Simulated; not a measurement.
# Y3Ag3Rb3, PBE: a self-consistent calculation at fixed positions

Program: an electronic-structure code (development build), plane waves with its own PAW datasets. The cell is a known structure type with other elements put in, then strained and with its atoms displaced. It was generated, and needn't be a real material.

## Input

Lengths are in Å, energies in eV and positions fractional. Keys for the starting density, mixing and convergence are left out.

```yaml
crystal:
  lattice:
    - [4.349342, 7.531893, -0.000256]
    - [-4.348884, 7.531629, -0.000353]
    - [5.3e-05, -0.00019, 4.697947]
  atoms:
    - { symbol: "Y", position: [0.597337, 0.396185, 0.497304] }
    - { symbol: "Y", position: [0.409985, 0.999745, 0.503825] }
    - { symbol: "Y", position: [0.991021, 0.594633, 0.504424] }
    - { symbol: Ag, position: [0.346607, 0.319708, 0.986762] }
    - { symbol: Ag, position: [0.66409, 0.662119, 0.98729] }
    - { symbol: Ag, position: [0.995439, 0.999061, 0.48613] }
    - { symbol: Rb, position: [0.266446, 0.744318, 0.985875] }
    - { symbol: Rb, position: [0.752614, 0.000654, 0.999437] }
    - { symbol: Rb, position: [0.006699, 0.241187, 0.010575] }
kpoints:
  mp_grid: { grid: [3, 3, 4], shift: [0.0, 0.0, 0.0] }
magnetization:
  spin_polarized: false
scf:
  occupations: { method: fermi_dirac }
  lower_state_search: "off"
hamiltonian:
  pseudopotentials: { kind: paw }
  xc: pbe
basis:
  ecutwfc: 420
```

## Result

- Free energy: -44115.4231 eV per cell, -4901.7137 eV per atom (its zero depends on the PAW datasets)
- Energy extrapolated to zero smearing: -44115.2617 eV per cell
- Valence electrons: 117
- k-points at the start of the run: 19
- Spin: not polarised

Electrons near each atom are the smooth valence density's integral over a sphere (radii in Å: Y 1.40, Ag 1.40, Rb 1.40). The spheres may overlap, only waves up to 11 Å⁻¹ are summed, and the values aren't ionic charges.

| Atom | Electrons |
|---|---|
| Y 1 | 8.66 |
| Y 2 | 8.66 |
| Y 3 | 8.64 |
| Ag 4 | 17.96 |
| Ag 5 | 17.96 |
| Ag 6 | 18.05 |
| Rb 7 | 7.52 |
| Rb 8 | 7.53 |
| Rb 9 | 7.53 |

Long-wave Fourier components of the smooth valence density, as its integral over the cell times exp(-iG·r), in electrons:

| h k l | d, Å | Re | Im |
|---|---|---|---|
| 1 0 0 | 7.533 | -0.79 | 1.78 |
| 0 1 0 | 7.532 | 2.86 | -1.32 |
| 1 1 0 | 7.532 | 1.93 | -0.15 |
| 0 0 1 | 4.698 | 11.8 | 1.65 |
| 1 -1 0 | 4.349 | 31.5 | -4.91 |
| 2 1 0 | 4.349 | 30.0 | 2.87 |
| 1 2 0 | 4.348 | 32.3 | -0.43 |
| 0 1 -1 | 3.986 | -18.3 | 1.77 |
| 1 0 -1 | 3.986 | -22.2 | 2.20 |
| 1 1 -1 | 3.986 | -18.5 | 1.09 |
| 1 0 1 | 3.986 | -20.9 | -3.61 |
| 0 1 1 | 3.986 | -20.1 | -2.99 |
| 1 1 1 | 3.986 | -19.2 | -3.72 |
| 2 0 0 | 3.766 | 8.65 | 2.94 |

This state isn't known to be the ground state.
